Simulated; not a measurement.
# Ca2Ni2Ge2H2, PBE: a self-consistent calculation at fixed positions

Program: an electronic-structure code (development build), plane waves with its own PAW datasets. The cell is strained, with displaced atoms. It was generated, and needn't be a real material.

## Input

Lengths are in Å, energies in eV and positions fractional. Keys for the starting density, mixing and convergence are left out.

```yaml
crystal:
  lattice:
    - [4.030574, -0.000371, 0.001177]
    - [-0.000371, 4.027082, -0.001174]
    - [0.002284, -0.002277, 7.810886]
  atoms:
    - { symbol: Ca, position: [0.21373, 0.266672, 0.123129] }
    - { symbol: Ca, position: [0.780626, 0.773261, 0.902009] }
    - { symbol: Ni, position: [0.787771, 0.252215, 0.497853] }
    - { symbol: Ni, position: [0.235678, 0.736271, 0.492667] }
    - { symbol: Ge, position: [0.259827, 0.214729, 0.6605] }
    - { symbol: Ge, position: [0.738294, 0.727036, 0.346709] }
    - { symbol: H, position: [0.803325, 0.235424, 0.997442] }
    - { symbol: H, position: [0.211975, 0.755478, 0.016542] }
kpoints:
  mp_grid: { grid: [5, 5, 3], shift: [0.0, 0.0, 0.0] }
magnetization:
  spin_polarized: false
scf:
  occupations: { method: fermi_dirac }
  lower_state_search: "off"
hamiltonian:
  pseudopotentials: { kind: paw }
  xc: pbe
basis:
  ecutwfc: 420
```

## Result

- Free energy: -23937.8487 eV per cell, -2992.2311 eV per atom (its zero depends on the PAW datasets)
- Energy extrapolated to zero smearing: -23937.7977 eV per cell
- Valence electrons: 86
- k-points at the start of the run: 38
- Spin: not polarised

Electrons near each atom are the smooth valence density's integral over a sphere (radii in Å: Ca 1.40, Ni 1.38, Ge 1.40, H 0.66). The spheres may overlap, only waves up to 11 Å⁻¹ are summed, and the values aren't ionic charges.

| Atom | Electrons |
|---|---|
| Ca 1 | 8.57 |
| Ca 2 | 8.58 |
| Ni 3 | 17.77 |
| Ni 4 | 17.77 |
| Ge 5 | 13.06 |
| Ge 6 | 13.20 |
| H 7 | 0.72 |
| H 8 | 0.71 |

Long-wave Fourier components of the smooth valence density, as its integral over the cell times exp(-iG·r), in electrons:

| h k l | d, Å | Re | Im |
|---|---|---|---|
| 0 0 1 | 7.811 | -33.2 | -1.87 |
| 1 0 0 | 4.031 | 6.91 | -0.35 |
| 0 1 0 | 4.027 | -0.28 | 0.07 |
| 0 0 2 | 3.905 | 25.7 | 1.65 |
| 1 0 1 | 3.583 | 7.65 | 0.24 |
| 1 0 -1 | 3.581 | -10.5 | 0.95 |
| 0 1 -1 | 3.580 | -8.35 | -4.11 |
| 0 1 1 | 3.579 | 11.4 | 4.50 |
| 1 -1 0 | 2.849 | 1.15 | 1.22 |
| 1 1 0 | 2.849 | -1.40 | -3.44 |
| 1 0 2 | 2.806 | -20.8 | 1.91 |
| 0 1 -2 | 2.804 | 26.2 | 4.13 |
| 1 0 -2 | 2.804 | 32.0 | 2.33 |
| 0 1 2 | 2.803 | -29.0 | 0.30 |

This state isn't known to be the ground state.
